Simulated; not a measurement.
# Ge2Cd2Br2S4, a composed functional: a self-consistent calculation at fixed positions

Program: an electronic-structure code (development build), plane waves with its own PAW datasets. The cell is a known structure type with other elements put in, at an estimated volume. It was generated, and needn't be a real material.

## Input

Lengths are in Å, energies in eV and positions fractional. Keys for the starting density, mixing and convergence are left out.

```yaml
crystal:
  lattice:
    - [0.0, 3.821674, 0.0]
    - [6.289089, -1.910837, 0.0]
    - [0.181945, 0.0, -9.390556]
  atoms:
    - { symbol: Ge, position: [0.28673, 0.57346, 0.31185] }
    - { symbol: Ge, position: [0.71327, 0.42654, 0.68815] }
    - { symbol: Cd, position: [0.0, 0.0, 0.0] }
    - { symbol: Cd, position: [0.0, 0.0, 0.5] }
    - { symbol: Br, position: [0.36487, 0.72974, 0.92411] }
    - { symbol: Br, position: [0.63513, 0.27026, 0.07589] }
    - { symbol: S, position: [0.35424, 0.70848, 0.54971] }
    - { symbol: S, position: [0.64576, 0.29152, 0.45029] }
    - { symbol: S, position: [0.91539, 0.83078, 0.25877] }
    - { symbol: S, position: [0.08461, 0.16922, 0.74123] }
kpoints:
  mp_grid: { grid: [5, 3, 2], shift: [0.5, 0.5, 0.0] }
magnetization:
  spin_polarized: false
scf:
  occupations: { method: fermi_dirac }
  lower_state_search: "off"
hamiltonian:
  pseudopotentials: { kind: paw }
  xc: { exchange: r2scan, correlation: pbesol }
basis:
  ecutwfc: 500
```

## Result

- Free energy: -34407.2595 eV per cell, -3440.7260 eV per atom (its zero depends on the PAW datasets)
- Energy extrapolated to zero smearing: -34407.1824 eV per cell
- Valence electrons: 106
- k-points at the start of the run: 16
- Spin: not polarised

Electrons near each atom are the smooth valence density's integral over a sphere (radii in Å: Ge 1.40, Cd 1.40, Br 1.40, S 1.32). The spheres may overlap, only waves up to 11 Å⁻¹ are summed, and the values aren't ionic charges.

| Atom | Electrons |
|---|---|
| Ge 1 | 12.56 |
| Ge 2 | 12.56 |
| Cd 3 | 18.71 |
| Cd 4 | 18.76 |
| Br 5 | 6.15 |
| Br 6 | 6.15 |
| S 7 | 5.31 |
| S 8 | 5.31 |
| S 9 | 5.33 |
| S 10 | 5.33 |

Long-wave Fourier components of the smooth valence density, as its integral over the cell times exp(-iG·r), in electrons:

| h k l | d, Å | Re | Im |
|---|---|---|---|
| 0 0 1 | 9.391 | -9.72 | 0.00 |
| 0 1 0 | 6.288 | 14.3 | 0.00 |
| 0 1 1 | 5.272 | 19.2 | 0.00 |
| 0 1 -1 | 5.179 | -1.35 | 0.00 |
| 0 0 2 | 4.695 | 20.9 | 0.00 |
| 0 1 2 | 3.798 | 28.8 | 0.00 |
| 0 1 -2 | 3.728 | 48.2 | 0.00 |
| 1 0 0 | 3.657 | 21.8 | 0.00 |
| 1 -1 0 | 3.657 | 21.8 | 0.00 |
| 1 0 1 | 3.414 | -10.2 | 0.00 |
| 1 -1 -1 | 3.414 | -10.2 | 0.00 |
| 1 0 -1 | 3.401 | 12.1 | 0.00 |
| 1 -1 1 | 3.401 | 12.1 | 0.00 |
| 0 2 0 | 3.144 | 25.5 | 0.00 |

This state isn't known to be the ground state.
